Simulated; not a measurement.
# Cs2Co2Cl6, a composed functional: a self-consistent calculation at fixed positions

Program: an electronic-structure code (development build), plane waves with its own PAW datasets. The cell matches entry 1539115 of the Crystallography Open Database, at 1.042 times its volume per atom.

## Input

Lengths are in Å, energies in eV and positions fractional. Keys for the starting density, mixing and convergence are left out.

```yaml
crystal:
  lattice:
    - [7.300673, 0.0, 0.0]
    - [-3.650336, 6.32257, 0.0]
    - [0.0, 0.0, 6.114221]
  atoms:
    - { symbol: Cs, position: [0.3333, 0.6667, 0.75] }
    - { symbol: Cs, position: [0.6666, 0.3333, 0.25] }
    - { symbol: Co, position: [0.0, 0.0, 0.0] }
    - { symbol: Co, position: [0.0, 0.0, 0.5] }
    - { symbol: Cl, position: [0.1545, 0.8455, 0.25] }
    - { symbol: Cl, position: [0.309, 0.1545, 0.75] }
    - { symbol: Cl, position: [0.1545, 0.309, 0.25] }
    - { symbol: Cl, position: [0.8455, 0.1545, 0.75] }
    - { symbol: Cl, position: [0.691, 0.8455, 0.25] }
    - { symbol: Cl, position: [0.8455, 0.691, 0.75] }
kpoints:
  mp_grid: { grid: [3, 3, 3], shift: [0.0, 0.0, 0.0] }
magnetization:
  spin_polarized: false
scf:
  occupations: { method: gaussian, width: 0.0708 }
  lower_state_search: "off"
hamiltonian:
  pseudopotentials: { kind: paw }
  xc: { exchange: { slater: 0.67, b88: 0.33 }, correlation: pbesol }
total_charge: -2
basis:
  ecutwfc: 420
```

## Result

- Free energy: -27498.4217 eV per cell, -2749.8422 eV per atom (its zero depends on the PAW datasets)
- Energy extrapolated to zero smearing: -27498.3882 eV per cell
- Valence electrons: 96
- k-points at the start of the run: 8
- Spin: not polarised

Electrons near each atom are the smooth valence density's integral over a sphere (radii in Å: Cs 1.40, Co 1.39, Cl 1.28). The spheres may overlap, only waves up to 11 Å⁻¹ are summed, and the values aren't ionic charges.

| Atom | Electrons |
|---|---|
| Cs 1 | 6.67 |
| Cs 2 | 6.67 |
| Co 3 | 16.48 |
| Co 4 | 16.48 |
| Cl 5 | 6.23 |
| Cl 6 | 6.23 |
| Cl 7 | 6.23 |
| Cl 8 | 6.23 |
| Cl 9 | 6.23 |
| Cl 10 | 6.23 |

Long-wave Fourier components of the smooth valence density, as its integral over the cell times exp(-iG·r), in electrons:

| h k l | d, Å | Re | Im |
|---|---|---|---|
| 0 1 0 | 6.323 | 34.1 | 0.00 |
| 1 0 0 | 6.323 | 34.1 | 0.00 |
| 1 -1 0 | 6.323 | 34.1 | 0.00 |
| 0 1 1 | 4.395 | -1.45 | 0.00 |
| 0 1 -1 | 4.395 | 1.45 | 0.00 |
| 1 0 1 | 4.395 | 1.45 | 0.00 |
| 1 0 -1 | 4.395 | -1.45 | 0.00 |
| 1 -1 1 | 4.395 | -1.45 | 0.00 |
| 1 -1 -1 | 4.395 | 1.45 | 0.00 |
| 1 1 0 | 3.650 | 27.2 | 0.00 |
| 1 -2 0 | 3.650 | 27.2 | 0.00 |
| 2 -1 0 | 3.650 | 27.2 | 0.01 |
| 0 2 0 | 3.161 | 11.5 | 0.00 |
| 2 0 0 | 3.161 | 11.5 | 0.00 |

This state isn't known to be the ground state.
